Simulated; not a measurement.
# OSr, LDA: a self-consistent calculation at fixed positions

Program: an electronic-structure code (development build), plane waves with its own PAW datasets. The system is an isolated atom, molecule or cluster in a periodic box.

## Input

Lengths are in Å, energies in eV and positions fractional. Keys for the starting density, mixing and convergence are left out.

```yaml
crystal:
  lattice:
    - [13.171831, 0.0, 0.0]
    - [0.0, 10.509434, 0.0]
    - [0.0, 0.0, 12.741764]
  atoms:
    - { symbol: O, position: [0.590731, 0.506674, 0.33963] }
    - { symbol: Sr, position: [0.442258, 0.597599, 0.410341] }
kpoints:
  mp_grid: { grid: [1, 1, 1], shift: [0.0, 0.0, 0.0] }
magnetization:
  spin_polarized: false
scf:
  occupations: { method: fermi_dirac }
  lower_state_search: "off"
hamiltonian:
  pseudopotentials: { kind: paw }
  xc: lda
basis:
  ecutwfc: 420
```

## Result

- Free energy: -3995.6083 eV per cell, -1997.8042 eV per atom (its zero depends on the PAW datasets)
- Energy extrapolated to zero smearing: -3995.5564 eV per cell
- Valence electrons: 16
- k-points at the start of the run: 1
- Spin: not polarised

Electrons near each atom are the smooth valence density's integral over a sphere (radii in Å: O 0.95, Sr 1.40). The spheres may overlap, only waves up to 11 Å⁻¹ are summed, and the values aren't ionic charges.

| Atom | Electrons |
|---|---|
| O 1 | 5.34 |
| Sr 2 | 8.04 |

Long-wave Fourier components of the smooth valence density, as its integral over the cell times exp(-iG·r), in electrons:

| h k l | d, Å | Re | Im |
|---|---|---|---|
| 1 0 0 | 13.172 | -13.8 | 0.50 |
| 0 0 1 | 12.742 | -11.0 | -10.3 |
| 0 1 0 | 10.509 | -13.6 | 5.21 |
| 1 0 1 | 9.158 | 10.9 | 9.49 |
| 1 0 -1 | 9.158 | 8.12 | -8.17 |
| 1 1 0 | 8.215 | 13.3 | -5.71 |
| 1 -1 0 | 8.215 | 10.1 | 3.51 |
| 0 1 1 | 8.107 | 11.8 | 4.85 |
| 0 1 -1 | 8.107 | 6.36 | -13.2 |
| 1 1 1 | 6.904 | -13.3 | -4.86 |
| 1 1 -1 | 6.904 | -5.17 | 12.0 |
| 1 -1 1 | 6.904 | -5.77 | -10.8 |
| 1 -1 -1 | 6.904 | -7.35 | 3.18 |
| 2 0 0 | 6.586 | 8.36 | -0.55 |

This state isn't known to be the ground state.
